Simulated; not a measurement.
# La6Ge6Br4, LDA: a self-consistent calculation at fixed positions

Program: an electronic-structure code (development build), plane waves with its own PAW datasets. The cell is a slab in vacuum. It was generated, and needn't be a real material.

## Input

Lengths are in Å, energies in eV and positions fractional. Keys for the starting density, mixing and convergence are left out.

```yaml
crystal:
  lattice:
    - [10.638314, 0.0, 0.0]
    - [0.982205, -9.314486, 0.0]
    - [0.0, 0.0, 20.54780477]
  atoms:
    - { symbol: La, position: [0.829302, 0.337204, 0.47956201] }
    - { symbol: La, position: [0.144025, 0.684836, 0.42419227] }
    - { symbol: Ge, position: [0.725294, 0.089656, 0.55456652] }
    - { symbol: Ge, position: [0.287968, 0.717496, 0.54494019] }
    - { symbol: La, position: [0.825744, 0.924528, 0.45067156] }
    - { symbol: La, position: [0.164455, 0.042177, 0.44797533] }
    - { symbol: La, position: [0.503938, 0.757288, 0.41736917] }
    - { symbol: La, position: [0.533056, 0.158118, 0.47452798] }
    - { symbol: Ge, position: [0.637526, 0.8802, 0.54370289] }
    - { symbol: Ge, position: [0.396871, 0.964208, 0.53884235] }
    - { symbol: Br, position: [0.886074, 0.614326, 0.41366949] }
    - { symbol: Br, position: [0.123762, 0.326442, 0.48417036] }
    - { symbol: Ge, position: [0.980998, 0.033532, 0.56830598] }
    - { symbol: Ge, position: [0.033134, 0.825824, 0.54537122] }
    - { symbol: Br, position: [0.609942, 0.49003, 0.48378213] }
    - { symbol: Br, position: [0.400019, 0.379296, 0.58633051] }
kpoints:
  mp_grid: { grid: [2, 2, 1], shift: [0.0, 0.0, 0.0] }
magnetization:
  spin_polarized: false
scf:
  occupations: { method: methfessel_paxton, width: 0.0774 }
  lower_state_search: "off"
hamiltonian:
  pseudopotentials: { kind: paw }
  xc: lda
efield:
  axis: 3
  dipole_correction: true
basis:
  ecutwfc: 420
```

## Result

- Free energy: -72526.7545 eV per cell, -4532.9222 eV per atom (its zero depends on the PAW datasets)
- Energy extrapolated to zero smearing: -72526.7527 eV per cell
- Valence electrons: 178
- k-points at the start of the run: 4
- Spin: not polarised

Electrons near each atom are the smooth valence density's integral over a sphere (radii in Å: La 1.40, Ge 1.40, Br 1.40). The spheres may overlap, only waves up to 11 Å⁻¹ are summed, and the values aren't ionic charges.

| Atom | Electrons |
|---|---|
| La 1 | 8.24 |
| La 2 | 8.24 |
| Ge 3 | 13.22 |
| Ge 4 | 12.64 |
| La 5 | 8.35 |
| La 6 | 8.26 |
| La 7 | 8.16 |
| La 8 | 8.34 |
| Ge 9 | 13.07 |
| Ge 10 | 12.88 |
| Br 11 | 6.15 |
| Br 12 | 6.10 |
| Ge 13 | 13.23 |
| Ge 14 | 13.30 |
| Br 15 | 6.18 |
| Br 16 | 5.96 |

Long-wave Fourier components of the smooth valence density, as the integral over the cell of the density times exp(-iG·r), in electrons:

| h k l | d, Å | Re | Im |
|---|---|---|---|
| 0 0 1 | 20.548 | -165 | 4.27 |
| 1 0 0 | 10.580 | 1.85 | 4.59 |
| 0 0 2 | 10.274 | 130 | -10.4 |
| 1 0 1 | 9.406 | -0.55 | -7.34 |
| 1 0 -1 | 9.406 | -1.95 | -2.19 |
| 0 1 0 | 9.315 | 46.8 | 24.8 |
| 0 1 1 | 8.483 | -40.3 | -9.39 |
| 0 1 -1 | 8.483 | -48.6 | -34.4 |
| 1 1 0 | 7.386 | 19.7 | 12.7 |
| 1 0 2 | 7.370 | -1.65 | 9.45 |
| 1 0 -2 | 7.370 | 0.73 | 0.69 |
| 1 1 1 | 6.950 | -26.4 | -2.58 |
| 1 1 -1 | 6.950 | -9.70 | -20.0 |
| 0 1 2 | 6.901 | 33.1 | -8.93 |

This state isn't known to be the ground state.
